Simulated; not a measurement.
# GaMn3N, r2SCAN +U: a self-consistent calculation at fixed positions

Program: an electronic-structure code (development build), plane waves with its own PAW datasets. The cell is a known structure type with other elements put in, then strained and with its atoms displaced. It was generated, and needn't be a real material.

## Input

Lengths are in Å, energies in eV and positions fractional. Keys for the starting density, mixing and convergence are left out.

```yaml
crystal:
  lattice:
    - [3.901727, -0.048194, 0.005611]
    - [-0.048194, 3.818206, 0.053261]
    - [0.005611, 0.053261, 3.961246]
  atoms:
    - { symbol: Ga, position: [0.99264, 0.006282, 0.989628] }
    - { symbol: Mn, position: [0.987144, 0.488193, 0.505434], spin: 4.5 }
    - { symbol: Mn, position: [0.503866, 0.993825, 0.507774], spin: 4.5 }
    - { symbol: Mn, position: [0.493864, 0.497663, 0.996198], spin: 4.5 }
    - { symbol: "N", position: [0.499973, 0.493741, 0.515562] }
kpoints:
  mp_grid: { grid: [5, 5, 5], shift: [0.5, 0.5, 0.5] }
magnetization:
  spin_polarized: true
scf:
  occupations: { method: fermi_dirac }
hamiltonian:
  pseudopotentials: { kind: paw }
  xc: r2scan
  hubbard:
    sites: [{ species: Mn, l: d, u_eff: 3.99 }]
    projectors: all-electron-ortho-atomic
basis:
  ecutwfc: 500
```

## Result

- Free energy: -15883.1698 eV per cell, -3176.6340 eV per atom (its zero depends on the PAW datasets)
- Energy extrapolated to zero smearing: -15883.1430 eV per cell
- Valence electrons: 63
- k-points at the start of the run: 63
- Spin: collinear
- Total spin moment of the cell: about 3.7 μB

Electrons near each atom are the smooth valence density's integral over a sphere (radii in Å: Ga 1.40, Mn 1.40, N 1.02). The spheres may overlap, only waves up to 11 Å⁻¹ are summed, and the values aren't ionic charges. The spin moments are the program's own, from other spheres that don't overlap.

| Atom | Electrons | Spin moment, μB |
|---|---|---|
| Ga 1 | 12.43 | -0.15 |
| Mn 2 | 14.88 | 3.48 |
| Mn 3 | 14.99 | -3.49 |
| Mn 4 | 14.83 | 3.49 |
| N 5 | 5.37 | -0.06 |

Long-wave Fourier components of the smooth valence density, as the integral over the cell of the density times exp(-iG·r), in electrons:

| h k l | d, Å | Re | Im |
|---|---|---|---|
| 0 0 1 | 3.960 | -5.48 | 2.36 |
| 1 0 0 | 3.901 | -5.49 | 1.27 |
| 0 1 0 | 3.816 | -5.33 | -1.15 |
| 0 1 1 | 2.786 | 2.11 | 0.14 |
| 1 0 1 | 2.784 | 2.02 | -1.16 |
| 1 0 -1 | 2.774 | 2.12 | -0.89 |
| 1 -1 0 | 2.763 | 2.09 | 1.41 |
| 0 1 -1 | 2.711 | 1.96 | -0.17 |
| 1 1 0 | 2.694 | 2.15 | -0.94 |
| 1 -1 -1 | 2.285 | 30.5 | 0.22 |
| 1 1 1 | 2.251 | 30.0 | 2.08 |
| 1 -1 1 | 2.247 | 30.0 | 0.73 |
| 1 1 -1 | 2.205 | 29.5 | 1.53 |
| 0 0 2 | 1.980 | 31.3 | -0.40 |

This state isn't known to be the ground state.
